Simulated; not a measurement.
# As2Cd2CaDy4Ge4Al2, RPBE: a self-consistent calculation at fixed positions

Program: an electronic-structure code (development build), plane waves with its own PAW datasets. The cell is a stack of two films. It was generated, and needn't be a real material.

## Input

Lengths are in Å, energies in eV and positions fractional. Keys for the starting density, mixing and convergence are left out.

```yaml
crystal:
  lattice:
    - [4.547353, -0.051004, 0.127436]
    - [-0.083439, 6.723948, -0.002749]
    - [0.3228, -0.004257, 11.193669]
  atoms:
    - { symbol: As, position: [0.576206, 0.087897, 0.069568] }
    - { symbol: As, position: [0.145488, 0.62998, 0.167257] }
    - { symbol: Cd, position: [0.630001, 0.489831, 0.066157] }
    - { symbol: Cd, position: [0.172518, 0.18601, 0.214877] }
    - { symbol: Ca, position: [0.61335, 0.890332, 0.28704] }
    - { symbol: Dy, position: [0.046446, 0.996856, 0.743156] }
    - { symbol: Dy, position: [0.096736, 0.099421, 0.438387] }
    - { symbol: Dy, position: [0.079749, 0.664116, 0.532664] }
    - { symbol: Dy, position: [0.020502, 0.523543, 0.861024] }
    - { symbol: Ge, position: [0.610755, 0.45564, 0.398085] }
    - { symbol: Ge, position: [0.538202, 0.711469, 0.733473] }
    - { symbol: Ge, position: [0.545021, 0.207796, 0.884559] }
    - { symbol: Ge, position: [0.542498, 0.948715, 0.564661] }
    - { symbol: Al, position: [0.544417, 0.810667, 0.92887] }
    - { symbol: Al, position: [0.552567, 0.343337, 0.652401] }
kpoints:
  mp_grid: { grid: [4, 3, 2], shift: [0.0, 0.0, 0.0] }
magnetization:
  spin_polarized: false
scf:
  occupations: { method: fermi_dirac }
  lower_state_search: "off"
hamiltonian:
  pseudopotentials: { kind: paw }
  xc: rpbe
basis:
  ecutwfc: 420
```

## Result

- Free energy: -88807.7921 eV per cell, -5920.5195 eV per atom (its zero depends on the PAW datasets)
- Energy extrapolated to zero smearing: -88806.2657 eV per cell
- Valence electrons: 222
- k-points at the start of the run: 14
- Spin: not polarised

Electrons near each atom are the smooth valence density's integral over a sphere (radii in Å: As 1.40, Cd 1.40, Ca 1.40, Dy 1.40, Ge 1.40, Al 1.40). The spheres may overlap, only waves up to 11 Å⁻¹ are summed, and the values aren't ionic charges.

| Atom | Electrons |
|---|---|
| As 1 | 14.38 |
| As 2 | 13.89 |
| Cd 3 | 18.91 |
| Cd 4 | 18.94 |
| Ca 5 | 8.56 |
| Dy 6 | 17.98 |
| Dy 7 | 18.09 |
| Dy 8 | 17.97 |
| Dy 9 | 17.96 |
| Ge 10 | 12.68 |
| Ge 11 | 13.29 |
| Ge 12 | 13.17 |
| Ge 13 | 13.18 |
| Al 14 | 2.28 |
| Al 15 | 1.90 |

Long-wave Fourier components of the smooth valence density, as its integral over the cell times exp(-iG·r), in electrons:

| h k l | d, Å | Re | Im |
|---|---|---|---|
| 0 0 1 | 11.180 | 1.33 | -0.98 |
| 0 1 0 | 6.723 | 3.08 | -0.98 |
| 0 1 1 | 5.762 | -45.6 | -14.4 |
| 0 1 -1 | 5.761 | -1.46 | -24.1 |
| 0 0 2 | 5.590 | 0.28 | -5.58 |
| 1 0 0 | 4.541 | -0.16 | -7.67 |
| 0 1 2 | 4.299 | 6.13 | -11.7 |
| 0 1 -2 | 4.298 | -33.8 | 3.24 |
| 1 0 1 | 4.293 | -28.0 | 20.9 |
| 1 0 -1 | 4.126 | -10.5 | 8.70 |
| 1 -1 0 | 3.805 | -1.01 | -18.3 |
| 0 0 3 | 3.727 | -38.8 | -20.4 |
| 1 1 0 | 3.722 | -5.33 | -5.46 |
| 1 -1 1 | 3.655 | -17.0 | -24.0 |

This state isn't known to be the ground state.
